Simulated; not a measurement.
# Ti2Pb2O6, PBE +U: a self-consistent calculation at fixed positions

Program: an electronic-structure code (development build), plane waves with its own PAW datasets. The cell matches entry 1525905 of the Crystallography Open Database, at 0.983 times its volume per atom.

## Input

Lengths are in Å, energies in eV and positions fractional. Keys for the starting density, mixing and convergence are left out.

```yaml
crystal:
  lattice:
    - [3.87855807, 3.87855807, 0.0]
    - [3.87855807, -3.87855807, 0.0]
    - [0.0, 0.0, 4.12786156]
  atoms:
    - { symbol: Ti, position: [0.0, 0.0, 0.0337] }
    - { symbol: Ti, position: [0.5, 0.5, 0.0337] }
    - { symbol: Pb, position: [0.0, 0.5, 0.5] }
    - { symbol: Pb, position: [0.5, 0.0, 0.5] }
    - { symbol: O, position: [0.0, 0.0, 0.6088] }
    - { symbol: O, position: [0.5, 0.5, 0.6088] }
    - { symbol: O, position: [0.25, 0.25, 0.1123] }
    - { symbol: O, position: [0.75, 0.75, 0.1123] }
    - { symbol: O, position: [0.25, 0.75, 0.1123] }
    - { symbol: O, position: [0.75, 0.25, 0.1123] }
kpoints:
  mp_grid: { grid: [4, 4, 4], shift: [0.0, 0.0, 0.5] }
magnetization:
  spin_polarized: true
scf:
  occupations: { method: fermi_dirac }
hamiltonian:
  pseudopotentials: { kind: paw }
  xc: pbe
  hubbard:
    projectors: all-electron-ortho-atomic
    sites:
      - { species: Ti, l: d, u_eff: 6.54 }
      - { species: O, l: p, u_eff: 6.57 }
basis:
  ecutwfc: 420
```

## Result

- Free energy: -32198.1973 eV per cell, -3219.8197 eV per atom (its zero depends on the PAW datasets)
- Energy extrapolated to zero smearing: -32198.1973 eV per cell
- Valence electrons: 88
- k-points at the start of the run: 12
- Spin: collinear, with every site's spin moment under 0.01 μB

Electrons near each atom are the smooth valence density's integral over a sphere (radii in Å: Ti 1.40, Pb 1.40, O 0.95). The spheres may overlap, only waves up to 11 Å⁻¹ are summed, and the values aren't ionic charges.

| Atom | Electrons |
|---|---|
| Ti 1 | 11.86 |
| Ti 2 | 11.86 |
| Pb 3 | 11.79 |
| Pb 4 | 11.79 |
| O 5 | 5.84 |
| O 6 | 5.84 |
| O 7 | 5.85 |
| O 8 | 5.85 |
| O 9 | 5.85 |
| O 10 | 5.85 |

Long-wave Fourier components of the smooth valence density, as its integral over the cell times exp(-iG·r), in electrons:

| h k l | d, Å | Re | Im |
|---|---|---|---|
| 0 0 1 | 4.128 | 5.50 | -10.5 |
| 1 1 0 | 3.879 | 8.48 | 0.00 |
| 1 -1 0 | 3.879 | 8.48 | 0.00 |
| 1 1 1 | 2.827 | 20.2 | 2.77 |
| 1 1 -1 | 2.827 | 20.2 | -2.77 |
| 1 -1 1 | 2.827 | 20.2 | 2.77 |
| 1 -1 -1 | 2.827 | 20.2 | -2.77 |
| 2 0 0 | 2.743 | 17.8 | 0.00 |
| 0 2 0 | 2.743 | 17.8 | 0.00 |
| 2 0 1 | 2.284 | -16.8 | 12.0 |
| 2 0 -1 | 2.284 | -16.8 | -12.0 |
| 0 2 1 | 2.284 | -16.8 | 12.0 |
| 0 2 -1 | 2.284 | -16.8 | -12.0 |
| 0 0 2 | 2.064 | 21.3 | -23.3 |

This state isn't known to be the ground state.
